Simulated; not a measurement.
# S7Be4Se, LDA: a self-consistent calculation at fixed positions

Program: an electronic-structure code (development build), plane waves with its own PAW datasets. The cell is a known structure type with other elements put in, at an estimated volume. It was generated, and needn't be a real material.

## Input

Lengths are in Å, energies in eV and positions fractional. Keys for the starting density, mixing and convergence are left out.

```yaml
crystal:
  lattice:
    - [0.0, 4.584319, 4.584319]
    - [4.584319, 0.0, 4.584319]
    - [4.584319, 4.584319, 0.0]
  atoms:
    - { symbol: S, position: [0.75, 0.75, 0.75] }
    - { symbol: S, position: [0.7468, 0.2532, 0.2532] }
    - { symbol: S, position: [0.7468, 0.2532, 0.7468] }
    - { symbol: S, position: [0.2532, 0.7468, 0.7468] }
    - { symbol: S, position: [0.2532, 0.7468, 0.2532] }
    - { symbol: S, position: [0.7468, 0.7468, 0.2532] }
    - { symbol: S, position: [0.2532, 0.2532, 0.7468] }
    - { symbol: Be, position: [0.627, 0.627, 0.627] }
    - { symbol: Be, position: [0.119, 0.627, 0.627] }
    - { symbol: Be, position: [0.627, 0.627, 0.119] }
    - { symbol: Be, position: [0.627, 0.119, 0.627] }
    - { symbol: Se, position: [0.0, 0.0, 0.0] }
kpoints:
  mp_grid: { grid: [4, 4, 4], shift: [0.0, 0.0, 0.0] }
magnetization:
  spin_polarized: false
scf:
  occupations: { method: methfessel_paxton, width: 0.2324 }
  lower_state_search: "off"
hamiltonian:
  pseudopotentials: { kind: paw }
  xc: lda
basis:
  ecutwfc: 420
```

## Result

- Free energy: -11826.6648 eV per cell, -985.5554 eV per atom (its zero depends on the PAW datasets)
- Energy extrapolated to zero smearing: -11826.6549 eV per cell
- Valence electrons: 66
- k-points at the start of the run: 8
- Spin: not polarised

Electrons near each atom are the smooth valence density's integral over a sphere (radii in Å: S 1.32, Be 1.31, Se 1.40). The spheres may overlap, only waves up to 11 Å⁻¹ are summed, and the values aren't ionic charges.

| Atom | Electrons |
|---|---|
| S 1 | 5.80 |
| S 2 | 5.49 |
| S 3 | 5.49 |
| S 4 | 5.49 |
| S 5 | 5.49 |
| S 6 | 5.49 |
| S 7 | 5.49 |
| Be 8 | 3.09 |
| Be 9 | 3.09 |
| Be 10 | 3.09 |
| Be 11 | 3.09 |
| Se 12 | 15.42 |

Long-wave Fourier components of the smooth valence density, as its integral over the cell times exp(-iG·r), in electrons:

| h k l | d, Å | Re | Im |
|---|---|---|---|
| 0 0 1 | 5.293 | 11.3 | 6.46 |
| 0 1 0 | 5.293 | 11.3 | 6.46 |
| 1 0 0 | 5.293 | 11.3 | 6.46 |
| 1 1 1 | 5.293 | 11.3 | -6.46 |
| 0 1 1 | 4.584 | 17.0 | 0.00 |
| 1 0 1 | 4.584 | 17.0 | 0.00 |
| 1 1 0 | 4.584 | 17.0 | 0.00 |
| 0 1 -1 | 3.242 | 8.26 | 0.00 |
| 1 0 -1 | 3.242 | 8.26 | 0.00 |
| 1 1 2 | 3.242 | 8.26 | 0.00 |
| 1 2 1 | 3.242 | 8.26 | 0.00 |
| 1 -1 0 | 3.242 | 8.26 | 0.00 |
| 2 1 1 | 3.242 | 8.26 | 0.00 |
| 0 1 2 | 2.764 | 11.0 | -1.65 |

This state isn't known to be the ground state.
